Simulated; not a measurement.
# Sm3In3Ti3, PBE: a self-consistent calculation at fixed positions

Program: an electronic-structure code (development build), plane waves with its own PAW datasets. The cell is a known structure type with other elements put in, at an estimated volume. It was generated, and needn't be a real material.

## Input

Lengths are in Å, energies in eV and positions fractional. Keys for the starting density, mixing and convergence are left out.

```yaml
crystal:
  lattice:
    - [3.78888979, 6.56254825, 0.0]
    - [-3.78888979, 6.56254825, 0.0]
    - [0.0, 0.0, 4.68124229]
  atoms:
    - { symbol: Sm, position: [0.56823, 0.43177, 0.0], spin: 5.0 }
    - { symbol: Sm, position: [0.43177, 0.0, 0.0], spin: 5.0 }
    - { symbol: Sm, position: [0.0, 0.56823, 0.0], spin: 5.0 }
    - { symbol: In, position: [0.0, 0.0, 0.0] }
    - { symbol: Ti, position: [0.2428, 0.7572, 0.5], spin: 1.0 }
    - { symbol: Ti, position: [0.7572, 0.0, 0.5], spin: 1.0 }
    - { symbol: Ti, position: [0.0, 0.2428, 0.5], spin: 1.0 }
    - { symbol: In, position: [0.3333, 0.3334, 0.5] }
    - { symbol: In, position: [0.6667, 0.6666, 0.5] }
kpoints:
  mp_grid: { grid: [3, 3, 4], shift: [0.0, 0.0, 0.0] }
magnetization:
  spin_polarized: true
scf:
  occupations: { method: fermi_dirac, width: 0.0321 }
hamiltonian:
  pseudopotentials: { kind: paw }
  xc: pbe
basis:
  ecutwfc: 420
```

## Result

- Free energy: -49026.3611 eV per cell, -5447.3735 eV per atom (its zero depends on the PAW datasets)
- Energy extrapolated to zero smearing: -49026.3005 eV per cell
- Valence electrons: 123
- k-points at the start of the run: 19 (the crystal's symmetry wasn't imposed)
- Spin: collinear
- Total spin moment of the cell: about 22.2 μB

Electrons near each atom are the smooth valence density's integral over a sphere (radii in Å: Sm 1.40, In 1.40, Ti 1.40). The spheres may overlap, only waves up to 11 Å⁻¹ are summed, and the values aren't ionic charges. The spin moments are the program's own, from other spheres that don't overlap.

| Atom | Electrons | Spin moment, μB |
|---|---|---|
| Sm 1 | 13.73 | 5.69 |
| Sm 2 | 13.73 | 5.69 |
| Sm 3 | 13.73 | 5.69 |
| In 4 | 11.64 | -0.06 |
| Ti 5 | 10.62 | 1.04 |
| Ti 6 | 10.62 | 1.04 |
| Ti 7 | 10.62 | 1.04 |
| In 8 | 11.68 | -0.03 |
| In 9 | 11.68 | -0.03 |

Long-wave Fourier components of the smooth valence density, as its integral over the cell times exp(-iG·r), in electrons:

| h k l | d, Å | Re | Im |
|---|---|---|---|
| 0 1 0 | 6.562 | 0.30 | 0.00 |
| 1 0 0 | 6.562 | 0.32 | 0.00 |
| 1 1 0 | 6.562 | 0.32 | 0.00 |
| 0 0 1 | 4.681 | -2.71 | 0.00 |
| 0 1 1 | 3.811 | 0.25 | 0.00 |
| 0 1 -1 | 3.811 | 0.25 | 0.00 |
| 1 0 1 | 3.811 | 0.24 | 0.00 |
| 1 0 -1 | 3.811 | 0.24 | 0.00 |
| 1 1 1 | 3.811 | 0.24 | 0.00 |
| 1 1 -1 | 3.811 | 0.24 | 0.00 |
| 1 -1 0 | 3.789 | 7.25 | -0.55 |
| 1 2 0 | 3.789 | 7.25 | -0.55 |
| 2 1 0 | 3.789 | 7.25 | 0.55 |
| 0 2 0 | 3.281 | 14.2 | 0.00 |

This state isn't known to be the ground state. An open f shell has many self-consistent states, and a run often ends in a higher one.
